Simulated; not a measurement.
# O9P3KNi, PBE: a self-consistent calculation at fixed positions

Program: an electronic-structure code (development build), plane waves with its own PAW datasets. The cell matches entry 1526546 of the Crystallography Open Database, at 1.034 times its volume per atom.

## Input

Lengths are in Å, energies in eV and positions fractional. Keys for the starting density, mixing and convergence are left out.

```yaml
crystal:
  lattice:
    - [5.09356, 2.940768, 2.346364]
    - [-5.09356, 2.940768, 2.346364]
    - [0.0, -5.881536, 2.346364]
  atoms:
    - { symbol: O, position: [0.6401, 0.9022, 0.9425] }
    - { symbol: O, position: [0.9425, 0.6401, 0.9022] }
    - { symbol: O, position: [0.9022, 0.9425, 0.6401] }
    - { symbol: P, position: [0.4795, 0.0311, 0.8974] }
    - { symbol: P, position: [0.8974, 0.4795, 0.0311] }
    - { symbol: P, position: [0.0311, 0.8974, 0.4795] }
    - { symbol: O, position: [0.2751, 0.8695, 0.6217] }
    - { symbol: O, position: [0.6217, 0.2751, 0.8695] }
    - { symbol: O, position: [0.8695, 0.6217, 0.2751] }
    - { symbol: K, position: [0.4933, 0.4933, 0.4933] }
    - { symbol: O, position: [0.3653, 0.0995, 0.0686] }
    - { symbol: O, position: [0.0686, 0.3653, 0.0995] }
    - { symbol: O, position: [0.0995, 0.0686, 0.3653] }
    - { symbol: Ni, position: [0.0, 0.0, 0.0] }
kpoints:
  mp_grid: { grid: [3, 3, 3], shift: [0.0, 0.0, 0.0] }
magnetization:
  spin_polarized: false
scf:
  occupations: { method: fermi_dirac }
  lower_state_search: "off"
hamiltonian:
  pseudopotentials: { kind: paw }
  xc: pbe
basis:
  ecutwfc: 420
```

## Result

- Free energy: -14756.2243 eV per cell, -1054.0160 eV per atom (its zero depends on the PAW datasets)
- Energy extrapolated to zero smearing: -14756.0913 eV per cell
- Valence electrons: 96
- k-points at the start of the run: 6
- Spin: not polarised

Electrons near each atom are the smooth valence density's integral over a sphere (radii in Å: O 0.95, P 1.39, K 1.40, Ni 1.38). The spheres may overlap, only waves up to 11 Å⁻¹ are summed, and the values aren't ionic charges.

| Atom | Electrons |
|---|---|
| O 1 | 5.90 |
| O 2 | 5.90 |
| O 3 | 5.90 |
| P 4 | 9.35 |
| P 5 | 9.35 |
| P 6 | 9.35 |
| O 7 | 5.99 |
| O 8 | 5.99 |
| O 9 | 5.99 |
| K 10 | 7.83 |
| O 11 | 5.89 |
| O 12 | 5.89 |
| O 13 | 5.89 |
| Ni 14 | 17.54 |

Long-wave Fourier components of the smooth valence density, as the integral over the cell of the density times exp(-iG·r), in electrons:

| h k l | d, Å | Re | Im |
|---|---|---|---|
| 0 0 1 | 5.502 | 22.7 | 2.73 |
| 0 1 0 | 5.502 | 22.7 | 2.73 |
| 1 0 0 | 5.502 | 22.7 | 2.73 |
| 1 -1 0 | 5.094 | 18.2 | -17.4 |
| 1 0 -1 | 5.094 | 18.2 | 17.4 |
| 0 1 -1 | 5.094 | 18.2 | -17.4 |
| 1 -1 1 | 3.738 | -5.07 | -6.28 |
| 1 -1 -1 | 3.738 | -5.07 | 6.28 |
| 1 1 -1 | 3.738 | -5.07 | -6.28 |
| 0 1 1 | 3.269 | 7.10 | -0.57 |
| 1 0 1 | 3.269 | 7.10 | -0.57 |
| 1 1 0 | 3.269 | 7.10 | -0.57 |
| 0 1 -2 | 3.014 | 13.9 | 1.33 |
| 0 2 -1 | 3.014 | 16.2 | 0.09 |

This state isn't known to be the ground state. Spin polarisation was switched off, and a magnetic state may lie much lower.
